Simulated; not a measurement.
# Ti2TeN2, PBEsol: a self-consistent calculation at fixed positions

Program: an electronic-structure code (development build), plane waves with its own PAW datasets. The cell is a known structure type with other elements put in, at an estimated volume. It was generated, and needn't be a real material.

## Input

Lengths are in Å, energies in eV and positions fractional. Keys for the starting density, mixing and convergence are left out.

```yaml
crystal:
  lattice:
    - [0.0, 3.733612, 0.0]
    - [3.733612, 0.0, 0.0]
    - [1.866806, 1.866806, -5.916819]
  atoms:
    - { symbol: Ti, position: [0.344, 0.344, 0.312], spin: 1, spin_axis: [-0.50789, 0.81013, -0.29282] }
    - { symbol: Ti, position: [0.656, 0.656, 0.688], spin: 1, spin_axis: [-0.33674, 0.93412, 0.1184] }
    - { symbol: Te, position: [0.0, 0.0, 0.0] }
    - { symbol: "N", position: [0.25, 0.75, 0.5] }
    - { symbol: "N", position: [0.75, 0.25, 0.5] }
kpoints:
  mp_grid: { grid: [5, 5, 3], shift: [0.5, 0.5, 0.0] }
magnetization:
  noncollinear: true
  spin_orbit: false
scf:
  occupations: { method: methfessel_paxton, width: 0.0498 }
hamiltonian:
  pseudopotentials: { kind: paw }
  xc: pbesol
basis:
  ecutwfc: 420
```

## Result

- Free energy: -12609.9382 eV per cell, -2521.9876 eV per atom (its zero depends on the PAW datasets)
- Energy extrapolated to zero smearing: -12609.9382 eV per cell
- Valence electrons: 50
- k-points at the start of the run: 24
- Spin: spinor wavefunctions, with every site's spin moment under 0.01 μB

Electrons near each atom are the smooth valence density's integral over a sphere (radii in Å: Ti 1.40, Te 1.40, N 1.02). The spheres may overlap, only waves up to 11 Å⁻¹ are summed, and the values aren't ionic charges.

| Atom | Electrons |
|---|---|
| Ti 1 | 10.82 |
| Ti 2 | 10.82 |
| Te 3 | 14.10 |
| N 4 | 4.72 |
| N 5 | 4.72 |

Long-wave Fourier components of the smooth valence density, as its integral over the cell times exp(-iG·r), in electrons:

| h k l | d, Å | Re | Im |
|---|---|---|---|
| 0 0 1 | 5.917 | -3.35 | 0.00 |
| 0 1 0 | 3.561 | 1.78 | 0.00 |
| 0 1 1 | 3.561 | 1.78 | 0.00 |
| 1 0 0 | 3.561 | 1.78 | 0.00 |
| 1 0 1 | 3.561 | 1.78 | 0.00 |
| 0 0 2 | 2.958 | 5.99 | 0.00 |
| 0 1 2 | 2.712 | 21.5 | 0.00 |
| 0 1 -1 | 2.712 | 21.5 | 0.00 |
| 1 0 2 | 2.712 | 21.5 | 0.00 |
| 1 0 -1 | 2.712 | 21.5 | 0.00 |
| 1 1 1 | 2.640 | 15.1 | 0.00 |
| 1 -1 0 | 2.640 | 15.1 | 0.00 |
| 1 1 0 | 2.411 | 8.42 | 0.00 |
| 1 1 2 | 2.411 | 8.42 | 0.00 |

This state isn't known to be the ground state.
